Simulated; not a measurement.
# Se4Sr2Sn, a composed functional: a self-consistent calculation at fixed positions

Program: an electronic-structure code (development build), plane waves with its own PAW datasets. The cell is disordered. It was generated, and needn't be a real material.

## Input

Lengths are in Å, energies in eV and positions fractional. Keys for the starting density, mixing and convergence are left out.

```yaml
crystal:
  lattice:
    - [4.792988, 0.732432, 1.123299]
    - [-1.026856, 5.41692, 0.398542]
    - [-1.033256, -0.698776, 5.838053]
  atoms:
    - { symbol: Se, position: [0.513828, 0.813028, 0.460792] }
    - { symbol: Se, position: [0.647063, 0.201683, 0.136887] }
    - { symbol: Sr, position: [0.741196, 0.67593, 0.898231] }
    - { symbol: Sr, position: [0.012031, 0.535683, 0.382169] }
    - { symbol: Se, position: [0.848289, 0.177756, 0.737166] }
    - { symbol: Se, position: [0.445873, 0.252294, 0.532866] }
    - { symbol: Sn, position: [0.261485, 0.002971, 0.90544] }
kpoints:
  mp_grid: { grid: [4, 3, 3], shift: [0.0, 0.0, 0.0] }
magnetization:
  spin_polarized: false
scf:
  occupations: { method: fermi_dirac, width: 0.0835 }
  lower_state_search: "off"
hamiltonian:
  pseudopotentials: { kind: paw }
  xc: { exchange: r2scan, correlation: pbesol }
basis:
  ecutwfc: 500
```

## Result

- Free energy: -35109.2805 eV per cell, -5015.6115 eV per atom (its zero depends on the PAW datasets)
- Energy extrapolated to zero smearing: -35109.2394 eV per cell
- Valence electrons: 98
- k-points at the start of the run: 19
- Spin: not polarised

Electrons near each atom are the smooth valence density's integral over a sphere (radii in Å: Se 1.40, Sr 1.40, Sn 1.40). The spheres may overlap, only waves up to 11 Å⁻¹ are summed, and the values aren't ionic charges.

| Atom | Electrons |
|---|---|
| Se 1 | 15.26 |
| Se 2 | 15.23 |
| Sr 3 | 8.17 |
| Sr 4 | 8.14 |
| Se 5 | 15.42 |
| Se 6 | 15.35 |
| Sn 7 | 12.39 |

Long-wave Fourier components of the smooth valence density, as its integral over the cell times exp(-iG·r), in electrons:

| h k l | d, Å | Re | Im |
|---|---|---|---|
| 0 0 1 | 5.965 | -9.49 | 8.92 |
| 0 1 0 | 5.527 | 16.5 | -18.9 |
| 1 0 0 | 4.973 | -21.1 | 14.2 |
| 0 1 -1 | 4.077 | 2.63 | -12.3 |
| 0 1 1 | 4.031 | 13.5 | 6.76 |
| 1 0 1 | 3.890 | 13.1 | 14.8 |
| 1 0 -1 | 3.753 | 12.7 | -3.29 |
| 1 -1 0 | 3.730 | -17.8 | -5.57 |
| 1 1 0 | 3.664 | -1.44 | -2.22 |
| 1 -1 1 | 3.214 | -2.94 | -1.60 |
| 1 1 1 | 3.150 | 22.8 | 2.17 |
| 1 -1 -1 | 3.114 | 2.20 | -21.4 |
| 1 1 -1 | 3.095 | 0.19 | -11.1 |
| 0 0 2 | 2.983 | 12.1 | 4.92 |

This state isn't known to be the ground state.
